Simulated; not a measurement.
# Nd4I4Br4, r2SCAN: a self-consistent calculation at fixed positions

Program: an electronic-structure code (development build), plane waves with its own PAW datasets. The cell is a known structure type with other elements put in, then strained and with its atoms displaced. It was generated, and needn't be a real material.

## Input

Lengths are in Å, energies in eV and positions fractional. Keys for the starting density, mixing and convergence are left out.

```yaml
crystal:
  lattice:
    - [8.414611, -0.172055, 0.010048]
    - [-0.097417, 4.790608, 0.063612]
    - [0.01176, 0.131493, 9.811945]
  atoms:
    - { symbol: Nd, position: [0.729655, 0.739193, 0.386111] }
    - { symbol: Nd, position: [0.77284, 0.220728, 0.87506] }
    - { symbol: Nd, position: [0.23305, 0.732249, 0.133149] }
    - { symbol: Nd, position: [0.262474, 0.24998, 0.627927] }
    - { symbol: I, position: [0.034658, 0.208822, 0.328409] }
    - { symbol: I, position: [0.470391, 0.733207, 0.825372] }
    - { symbol: I, position: [0.54485, 0.252825, 0.182937] }
    - { symbol: I, position: [0.987808, 0.791329, 0.676067] }
    - { symbol: Br, position: [0.645515, 0.233596, 0.573291] }
    - { symbol: Br, position: [0.845853, 0.782983, 0.067188] }
    - { symbol: Br, position: [0.131046, 0.23173, 0.956729] }
    - { symbol: Br, position: [0.347939, 0.726219, 0.42703] }
kpoints:
  mp_grid: { grid: [2, 4, 2], shift: [0.5, 0.5, 0.5] }
magnetization:
  spin_polarized: false
scf:
  occupations: { method: fermi_dirac }
  lower_state_search: standard
hamiltonian:
  pseudopotentials: { kind: paw }
  xc: r2scan
basis:
  ecutwfc: 500
```

## Result

- Free energy: -70674.0880 eV per cell, -5889.5073 eV per atom (its zero depends on the PAW datasets)
- Energy extrapolated to zero smearing: -70673.3121 eV per cell
- Valence electrons: 152
- k-points at the start of the run: 8
- Spin: not polarised

Electrons near each atom are the smooth valence density's integral over a sphere (radii in Å: Nd 1.40, I 1.40, Br 1.40). The spheres may overlap, only waves up to 11 Å⁻¹ are summed, and the values aren't ionic charges.

| Atom | Electrons |
|---|---|
| Nd 1 | 11.50 |
| Nd 2 | 11.52 |
| Nd 3 | 11.50 |
| Nd 4 | 11.51 |
| I 5 | 15.15 |
| I 6 | 15.14 |
| I 7 | 15.14 |
| I 8 | 15.16 |
| Br 9 | 6.17 |
| Br 10 | 6.18 |
| Br 11 | 6.17 |
| Br 12 | 6.17 |

Long-wave Fourier components of the smooth valence density, as its integral over the cell times exp(-iG·r), in electrons:

| h k l | d, Å | Re | Im |
|---|---|---|---|
| 0 0 1 | 9.809 | -1.25 | -0.71 |
| 1 0 0 | 8.409 | 1.39 | -0.43 |
| 1 0 1 | 6.395 | -8.93 | 2.30 |
| 1 0 -1 | 6.374 | -10.1 | 0.93 |
| 0 0 2 | 4.905 | -19.1 | 0.12 |
| 0 1 0 | 4.786 | 6.74 | -0.13 |
| 0 1 1 | 4.348 | -13.6 | 1.53 |
| 0 1 -1 | 4.257 | 11.2 | -1.88 |
| 1 0 2 | 4.243 | -16.3 | 0.91 |
| 1 -1 0 | 4.235 | 6.97 | 4.27 |
| 1 0 -2 | 4.231 | 20.0 | 3.23 |
| 2 0 0 | 4.205 | 6.96 | -6.28 |
| 1 1 0 | 4.089 | 11.4 | 1.93 |
| 1 -1 -1 | 3.920 | -15.5 | 2.18 |

This state isn't known to be the ground state.
